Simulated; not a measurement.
# FeHo6Bi2, r2SCAN: a self-consistent calculation at fixed positions

Program: an electronic-structure code (development build), plane waves with its own PAW datasets. The cell matches entry 1531866 of the Crystallography Open Database, at 1.008 times its volume per atom.

## Input

Lengths are in Å, energies in eV and positions fractional. Keys for the starting density, mixing and convergence are left out.

```yaml
crystal:
  lattice:
    - [8.23536998, 0.0, 0.0]
    - [-4.11768499, 7.13204298, 0.0]
    - [0.0, 0.0, 4.17133071]
  atoms:
    - { symbol: Fe, position: [0.0, 0.0, 0.5] }
    - { symbol: Ho, position: [0.235, 0.0, 0.0] }
    - { symbol: Ho, position: [0.765, 0.765, 0.0] }
    - { symbol: Ho, position: [0.0, 0.235, 0.0] }
    - { symbol: Ho, position: [0.601, 0.0, 0.5] }
    - { symbol: Ho, position: [0.399, 0.399, 0.5] }
    - { symbol: Ho, position: [0.0, 0.601, 0.5] }
    - { symbol: Bi, position: [0.3333, 0.6667, 0.0] }
    - { symbol: Bi, position: [0.6667, 0.3333, 0.0] }
kpoints:
  mp_grid: { grid: [3, 3, 4], shift: [0.0, 0.0, 0.0] }
magnetization:
  spin_polarized: false
scf:
  occupations: { method: gaussian, width: 0.1967 }
hamiltonian:
  pseudopotentials: { kind: paw }
  xc: r2scan
basis:
  ecutwfc: 500
```

## Result

- Free energy: -97278.9087 eV per cell, -10808.7676 eV per atom (its zero depends on the PAW datasets)
- Energy extrapolated to zero smearing: -97278.0743 eV per cell
- Valence electrons: 172
- k-points at the start of the run: 19 (the crystal's symmetry wasn't imposed)
- Spin: not polarised

Electrons near each atom are the smooth valence density's integral over a sphere (radii in Å: Fe 1.40, Ho 1.40, Bi 1.40). The spheres may overlap, only waves up to 11 Å⁻¹ are summed, and the values aren't ionic charges.

| Atom | Electrons |
|---|---|
| Fe 1 | 15.61 |
| Ho 2 | 18.97 |
| Ho 3 | 18.97 |
| Ho 4 | 18.97 |
| Ho 5 | 18.89 |
| Ho 6 | 18.89 |
| Ho 7 | 18.89 |
| Bi 8 | 13.12 |
| Bi 9 | 13.12 |

Long-wave Fourier components of the smooth valence density, as its integral over the cell times exp(-iG·r), in electrons:

| h k l | d, Å | Re | Im |
|---|---|---|---|
| 0 1 0 | 7.132 | 12.9 | 0.00 |
| 1 0 0 | 7.132 | 12.9 | -0.01 |
| 1 -1 0 | 7.132 | 12.9 | 0.00 |
| 0 0 1 | 4.171 | 7.71 | 0.00 |
| 1 1 0 | 4.118 | 0.38 | 5.47 |
| 1 -2 0 | 4.118 | 0.38 | 5.48 |
| 2 -1 0 | 4.118 | 0.37 | -5.48 |
| 0 1 1 | 3.601 | 5.03 | -0.01 |
| 0 1 -1 | 3.601 | 5.02 | -0.01 |
| 1 0 1 | 3.601 | 5.03 | -0.01 |
| 1 0 -1 | 3.601 | 5.03 | -0.01 |
| 1 -1 1 | 3.601 | 5.03 | -0.01 |
| 1 -1 -1 | 3.601 | 5.03 | -0.01 |
| 0 2 0 | 3.566 | 12.5 | 0.01 |

This state isn't known to be the ground state.
